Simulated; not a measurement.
# Bi4Cl4S4, PBE with spin-orbit coupling: a self-consistent calculation at fixed positions

Program: an electronic-structure code (development build), plane waves with its own PAW datasets. The cell is strained, with displaced atoms. It was generated, and needn't be a real material.

## Input

Lengths are in Å, energies in eV and positions fractional. Keys for the starting density, mixing and convergence are left out.

```yaml
crystal:
  lattice:
    - [7.763632, 0.019199, 0.01126]
    - [0.02461, 9.965197, 0.008407]
    - [0.005849, 0.003407, 4.040828]
  atoms:
    - { symbol: Bi, position: [0.150273, 0.144862, 0.277743] }
    - { symbol: Bi, position: [0.842125, 0.862554, 0.783275] }
    - { symbol: Bi, position: [0.65068, 0.356563, 0.243547] }
    - { symbol: Bi, position: [0.361258, 0.606327, 0.750854] }
    - { symbol: Cl, position: [0.508174, 0.772038, 0.217896] }
    - { symbol: Cl, position: [0.496721, 0.212306, 0.76584] }
    - { symbol: Cl, position: [0.988232, 0.718624, 0.249909] }
    - { symbol: Cl, position: [0.990053, 0.266576, 0.715785] }
    - { symbol: S, position: [0.779062, 0.054931, 0.292942] }
    - { symbol: S, position: [0.235098, 0.9344, 0.763205] }
    - { symbol: S, position: [0.280762, 0.460446, 0.233801] }
    - { symbol: S, position: [0.750822, 0.525692, 0.754317] }
kpoints:
  mp_grid: { grid: [3, 2, 5], shift: [0.5, 0.0, 0.5] }
magnetization:
  noncollinear: true
  spin_orbit: true
scf:
  occupations: { method: fermi_dirac }
hamiltonian:
  pseudopotentials: { kind: paw_fr }
  xc: pbe
basis:
  ecutwfc: 420
```

## Result

- Free energy: -57683.4823 eV per cell, -4806.9569 eV per atom (its zero depends on the PAW datasets)
- Energy extrapolated to zero smearing: -57683.4774 eV per cell
- Valence electrons: 112
- k-points at the start of the run: 16
- Spin: spinor wavefunctions, with every site's spin moment under 0.01 μB

Electrons near each atom are the smooth valence density's integral over a sphere (radii in Å: Bi 1.40, Cl 1.28, S 1.32). The spheres may overlap, only waves up to 11 Å⁻¹ are summed, and the values aren't ionic charges.

| Atom | Electrons |
|---|---|
| Bi 1 | 12.62 |
| Bi 2 | 12.59 |
| Bi 3 | 12.63 |
| Bi 4 | 12.69 |
| Cl 5 | 6.18 |
| Cl 6 | 6.21 |
| Cl 7 | 6.21 |
| Cl 8 | 6.26 |
| S 9 | 5.14 |
| S 10 | 5.03 |
| S 11 | 5.29 |
| S 12 | 5.14 |

Long-wave Fourier components of the smooth valence density, as its integral over the cell times exp(-iG·r), in electrons:

| h k l | d, Å | Re | Im |
|---|---|---|---|
| 0 1 0 | 9.965 | -1.97 | -2.73 |
| 1 0 0 | 7.763 | -0.84 | 2.06 |
| 1 1 0 | 6.139 | 16.9 | 1.58 |
| 1 -1 0 | 6.110 | 18.7 | 1.39 |
| 0 2 0 | 4.982 | -10.3 | -0.60 |
| 1 2 0 | 4.203 | -26.4 | -3.37 |
| 1 -2 0 | 4.184 | 21.3 | -2.93 |
| 0 0 1 | 4.041 | 1.03 | -0.04 |
| 2 0 0 | 3.882 | -7.42 | 3.01 |
| 0 1 1 | 3.747 | -14.9 | 3.85 |
| 0 1 -1 | 3.743 | 13.4 | 4.75 |
| 2 1 0 | 3.623 | -25.0 | -1.76 |
| 2 -1 0 | 3.611 | 24.1 | -3.28 |
| 1 0 1 | 3.589 | -2.77 | 0.98 |

This state isn't known to be the ground state.
